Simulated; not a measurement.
# Ag2InLa, HSE06: a self-consistent calculation at fixed positions

Program: an electronic-structure code (development build), plane waves with its own PAW datasets. The cell is strained, with displaced atoms. It was generated, and needn't be a real material.

## Input

Lengths are in Å, energies in eV and positions fractional. Keys for the starting density, mixing and convergence are left out.

```yaml
crystal:
  lattice:
    - [0.066857, 3.486689, 3.609113]
    - [3.633752, 0.011863, 3.664107]
    - [3.609932, 3.517862, 0.035684]
  atoms:
    - { symbol: Ag, position: [0.299604, 0.233159, 0.222239] }
    - { symbol: Ag, position: [0.758914, 0.72428, 0.721358] }
    - { symbol: In, position: [0.959846, 0.011267, 0.018995] }
    - { symbol: La, position: [0.475972, 0.475342, 0.494219] }
kpoints:
  mp_grid: { grid: [3, 3, 3], shift: [0, 0, 0] }
magnetization:
  spin_polarized: false
scf:
  occupations: { method: fermi_dirac }
hamiltonian:
  pseudopotentials: { kind: paw }
  xc: hse06
basis:
  ecutwfc: 420
```

## Result

The hybrid ran on the mesh above. Its free energy and density were then corrected to a 5×4×5 mesh, by adding the change that a PBE run showed between the two meshes.

- Free energy: -27045.2060 eV per cell, -6761.3015 eV per atom (its zero depends on the PAW datasets)
- Valence electrons: 62
- k-points at the start of the run: 14
- Spin: not polarised

Electrons near each atom are the smooth valence density's integral over a sphere (radii in Å: Ag 1.40, In 1.40, La 1.40). The spheres may overlap, only waves up to 11 Å⁻¹ are summed, and the values aren't ionic charges.

| Atom | Electrons |
|---|---|
| Ag 1 | 18.19 |
| Ag 2 | 18.16 |
| In 3 | 11.49 |
| La 4 | 8.23 |

Long-wave Fourier components of the smooth valence density, as the integral over the cell of the density times exp(-iG·r), in electrons:

| h k l | d, Å | Re | Im |
|---|---|---|---|
| 1 1 1 | 4.162 | 8.51 | -0.88 |
| 0 1 0 | 4.143 | 2.63 | -1.73 |
| 0 0 1 | 4.109 | 3.27 | -1.36 |
| 1 0 0 | 4.060 | -0.57 | 2.15 |
| 1 1 0 | 3.618 | -14.5 | 4.59 |
| 0 1 1 | 3.587 | -13.4 | -9.34 |
| 1 0 1 | 3.496 | -14.3 | 2.26 |
| 1 2 1 | 2.580 | 30.2 | 6.96 |
| 0 1 -1 | 2.521 | 30.9 | -0.32 |
| 1 1 2 | 2.519 | 29.4 | 7.10 |
| 1 0 -1 | 2.516 | 28.8 | -5.06 |
| 2 1 1 | 2.507 | 29.2 | 2.02 |
| 1 -1 0 | 2.489 | 29.0 | -4.76 |
| 1 2 0 | 2.189 | 7.01 | 0.00 |

This state isn't known to be the ground state.
